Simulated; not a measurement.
# Ge4Rh8, r2SCAN: a self-consistent calculation at fixed positions

Program: an electronic-structure code (development build), plane waves with its own PAW datasets. The cell is a slab in vacuum. It was generated, and needn't be a real material.

## Input

Lengths are in Å, energies in eV and positions fractional. Keys for the starting density, mixing and convergence are left out.

```yaml
crystal:
  lattice:
    - [9.357496, 0.0, 0.0]
    - [-0.042741, 4.038462, 0.0]
    - [0.0, 0.0, 20.79712752]
  atoms:
    - { symbol: Ge, position: [0.483516, 0.307368, 0.47888976] }
    - { symbol: Ge, position: [0.186446, 0.779839, 0.52575022] }
    - { symbol: Ge, position: [0.82414, 0.778613, 0.56384466] }
    - { symbol: Ge, position: [0.822781, 0.241365, 0.42566718] }
    - { symbol: Rh, position: [0.98354, 0.275615, 0.52996575] }
    - { symbol: Rh, position: [0.670777, 0.77662, 0.45971389] }
    - { symbol: Rh, position: [0.463034, 0.766306, 0.54434371] }
    - { symbol: Rh, position: [0.179484, 0.235605, 0.44367302] }
    - { symbol: Rh, position: [0.25647, 0.295095, 0.59128971] }
    - { symbol: Rh, position: [0.388072, 0.714738, 0.40871029] }
    - { symbol: Rh, position: [0.991468, 0.769142, 0.43671469] }
    - { symbol: Rh, position: [0.656125, 0.291866, 0.55337032] }
kpoints:
  mp_grid: { grid: [2, 5, 1], shift: [0.0, 0.5, 0.0] }
magnetization:
  spin_polarized: false
scf:
  occupations: { method: fermi_dirac, width: 0.0147 }
  lower_state_search: "off"
hamiltonian:
  pseudopotentials: { kind: paw }
  xc: r2scan
efield:
  axis: 3
  dipole_correction: true
basis:
  ecutwfc: 500
```

## Result

- Free energy: -68527.3170 eV per cell, -5710.6098 eV per atom (its zero depends on the PAW datasets)
- Energy extrapolated to zero smearing: -68527.3116 eV per cell
- Valence electrons: 192
- k-points at the start of the run: 6
- Spin: not polarised

Electrons near each atom are the smooth valence density's integral over a sphere (radii in Å: Ge 1.40, Rh 1.40). The spheres may overlap, only waves up to 11 Å⁻¹ are summed, and the values aren't ionic charges.

| Atom | Electrons |
|---|---|
| Ge 1 | 13.50 |
| Ge 2 | 13.09 |
| Ge 3 | 12.90 |
| Ge 4 | 12.92 |
| Rh 5 | 16.27 |
| Rh 6 | 16.36 |
| Rh 7 | 16.36 |
| Rh 8 | 16.18 |
| Rh 9 | 16.04 |
| Rh 10 | 16.03 |
| Rh 11 | 16.24 |
| Rh 12 | 16.41 |

Long-wave Fourier components of the smooth valence density, as its integral over the cell times exp(-iG·r), in electrons:

| h k l | d, Å | Re | Im |
|---|---|---|---|
| 0 0 1 | 20.797 | -177 | -3.67 |
| 0 0 2 | 10.399 | 136 | 5.79 |
| 1 0 0 | 9.357 | -2.44 | -4.47 |
| 1 0 1 | 8.533 | 2.78 | 0.14 |
| 1 0 -1 | 8.533 | 1.30 | 4.90 |
| 1 0 2 | 6.956 | -1.99 | 6.91 |
| 1 0 -2 | 6.956 | -0.36 | -2.54 |
| 0 0 3 | 6.932 | -81.6 | -5.37 |
| 1 0 3 | 5.570 | 0.64 | -13.6 |
| 1 0 -3 | 5.570 | 0.70 | -0.16 |
| 0 0 4 | 5.199 | 26.9 | 2.36 |
| 2 0 0 | 4.678 | -4.13 | 2.69 |
| 2 0 1 | 4.564 | 6.52 | -7.26 |
| 2 0 -1 | 4.564 | -3.09 | 7.07 |

This state isn't known to be the ground state.
